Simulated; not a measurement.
# Se4K2Nb2, PBEsol with spin-orbit coupling: a self-consistent calculation at fixed positions

Program: an electronic-structure code (development build), plane waves with its own PAW datasets. The cell is a known structure type with other elements put in, at an estimated volume. It was generated, and needn't be a real material.

## Input

Lengths are in Å, energies in eV and positions fractional. Keys for the starting density, mixing and convergence are left out.

```yaml
crystal:
  lattice:
    - [1.743153, 3.019225, 0.0]
    - [-1.743153, 3.019225, 0.0]
    - [0.0, 0.0, 16.9052]
  atoms:
    - { symbol: Se, position: [0.3333, 0.3334, 0.153] }
    - { symbol: Se, position: [0.6666, 0.6667, 0.653] }
    - { symbol: Se, position: [0.3333, 0.3334, 0.347] }
    - { symbol: Se, position: [0.6667, 0.6667, 0.847] }
    - { symbol: K, position: [0.0, 0.0, 0.0] }
    - { symbol: K, position: [0.0, 0.0, 0.5] }
    - { symbol: Nb, position: [0.0, 0.0, 0.25], spin: 1, spin_axis: [0.0, 0.0, 1.0] }
    - { symbol: Nb, position: [0.0, 0.0, 0.75], spin: 1, spin_axis: [0.0, 0.0, 1.0] }
kpoints:
  mp_grid: { grid: [6, 6, 1], shift: [0.0, 0.0, 0.0] }
magnetization:
  noncollinear: true
  spin_orbit: true
scf:
  occupations: { method: fermi_dirac }
hamiltonian:
  pseudopotentials: { kind: paw_fr }
  xc: pbesol
basis:
  ecutwfc: 420
```

## Result

- Free energy: -33730.6359 eV per cell, -4216.3295 eV per atom (its zero depends on the PAW datasets)
- Energy extrapolated to zero smearing: -33730.6307 eV per cell
- Valence electrons: 108
- k-points at the start of the run: 21
- Spin: spinor wavefunctions, with every site's spin moment under 0.01 μB

Electrons near each atom are the smooth valence density's integral over a sphere (radii in Å: Se 1.40, K 1.40, Nb 1.40). The spheres may overlap, only waves up to 11 Å⁻¹ are summed, and the values aren't ionic charges.

| Atom | Electrons |
|---|---|
| Se 1 | 15.21 |
| Se 2 | 15.21 |
| Se 3 | 15.21 |
| Se 4 | 15.21 |
| K 5 | 7.89 |
| K 6 | 7.89 |
| Nb 7 | 11.46 |
| Nb 8 | 11.46 |

Long-wave Fourier components of the smooth valence density, as its integral over the cell times exp(-iG·r), in electrons:

| h k l | d, Å | Re | Im |
|---|---|---|---|
| 0 0 2 | 8.453 | -28.4 | 0.00 |
| 0 0 4 | 4.226 | -8.98 | 0.00 |
| 0 1 0 | 3.019 | 1.89 | 0.01 |
| 1 0 0 | 3.019 | 1.89 | 0.00 |
| 1 1 0 | 3.019 | 1.89 | 0.00 |
| 0 1 1 | 2.972 | -30.8 | 0.01 |
| 0 1 -1 | 2.972 | 30.8 | -0.01 |
| 1 0 1 | 2.972 | -30.8 | 0.00 |
| 1 0 -1 | 2.972 | 30.8 | 0.01 |
| 1 1 1 | 2.972 | 30.8 | 0.00 |
| 1 1 -1 | 2.972 | -30.8 | 0.01 |
| 0 1 2 | 2.843 | 4.15 | 0.00 |
| 0 1 -2 | 2.843 | 4.15 | 0.00 |
| 1 1 2 | 2.843 | 4.14 | -0.01 |

This state isn't known to be the ground state.
